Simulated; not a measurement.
# ClPb3, r2SCAN: a self-consistent calculation at fixed positions

Program: an electronic-structure code (development build), plane waves with its own PAW datasets. The cell is a known structure type with other elements put in, at an estimated volume. It was generated, and needn't be a real material.

## Input

Lengths are in Å, energies in eV and positions fractional. Keys for the starting density, mixing and convergence are left out.

```yaml
crystal:
  lattice:
    - [4.741956, 0.0, 0.0]
    - [0.0, 4.741956, 0.0]
    - [0.0, 0.0, 4.741956]
  atoms:
    - { symbol: Cl, position: [0.0, 0.0, 0.0] }
    - { symbol: Pb, position: [0.0, 0.5, 0.5] }
    - { symbol: Pb, position: [0.5, 0.0, 0.5] }
    - { symbol: Pb, position: [0.5, 0.5, 0.0] }
kpoints:
  mp_grid: { grid: [4, 4, 4], shift: [0.5, 0.5, 0.5] }
magnetization:
  spin_polarized: false
scf:
  occupations: { method: cold, width: 0.2421 }
  lower_state_search: "off"
hamiltonian:
  pseudopotentials: { kind: paw }
  xc: r2scan
basis:
  ecutwfc: 500
```

## Result

- Free energy: -36846.3987 eV per cell, -9211.5997 eV per atom (its zero depends on the PAW datasets)
- Energy extrapolated to zero smearing: -36846.3812 eV per cell
- Valence electrons: 49
- k-points at the start of the run: 4
- Spin: not polarised

Electrons near each atom are the smooth valence density's integral over a sphere (radii in Å: Cl 1.28, Pb 1.40). The spheres may overlap, only waves up to 11 Å⁻¹ are summed, and the values aren't ionic charges.

| Atom | Electrons |
|---|---|
| Cl 1 | 6.23 |
| Pb 2 | 11.98 |
| Pb 3 | 11.98 |
| Pb 4 | 11.98 |

Long-wave Fourier components of the smooth valence density, as its integral over the cell times exp(-iG·r), in electrons:

| h k l | d, Å | Re | Im |
|---|---|---|---|
| 0 0 1 | 4.742 | -5.22 | 0.00 |
| 0 1 0 | 4.742 | -5.22 | 0.00 |
| 1 0 0 | 4.742 | -5.22 | 0.00 |
| 0 1 1 | 3.353 | -4.13 | 0.00 |
| 0 1 -1 | 3.353 | -4.13 | 0.00 |
| 1 0 1 | 3.353 | -4.13 | 0.00 |
| 1 0 -1 | 3.353 | -4.13 | 0.00 |
| 1 1 0 | 3.353 | -4.13 | 0.00 |
| 1 -1 0 | 3.353 | -4.13 | 0.00 |
| 1 1 1 | 2.738 | 23.3 | 0.00 |
| 1 1 -1 | 2.738 | 23.3 | 0.00 |
| 1 -1 1 | 2.738 | 23.3 | 0.00 |
| 1 -1 -1 | 2.738 | 23.3 | 0.00 |
| 0 0 2 | 2.371 | 19.0 | 0.00 |

This state isn't known to be the ground state.
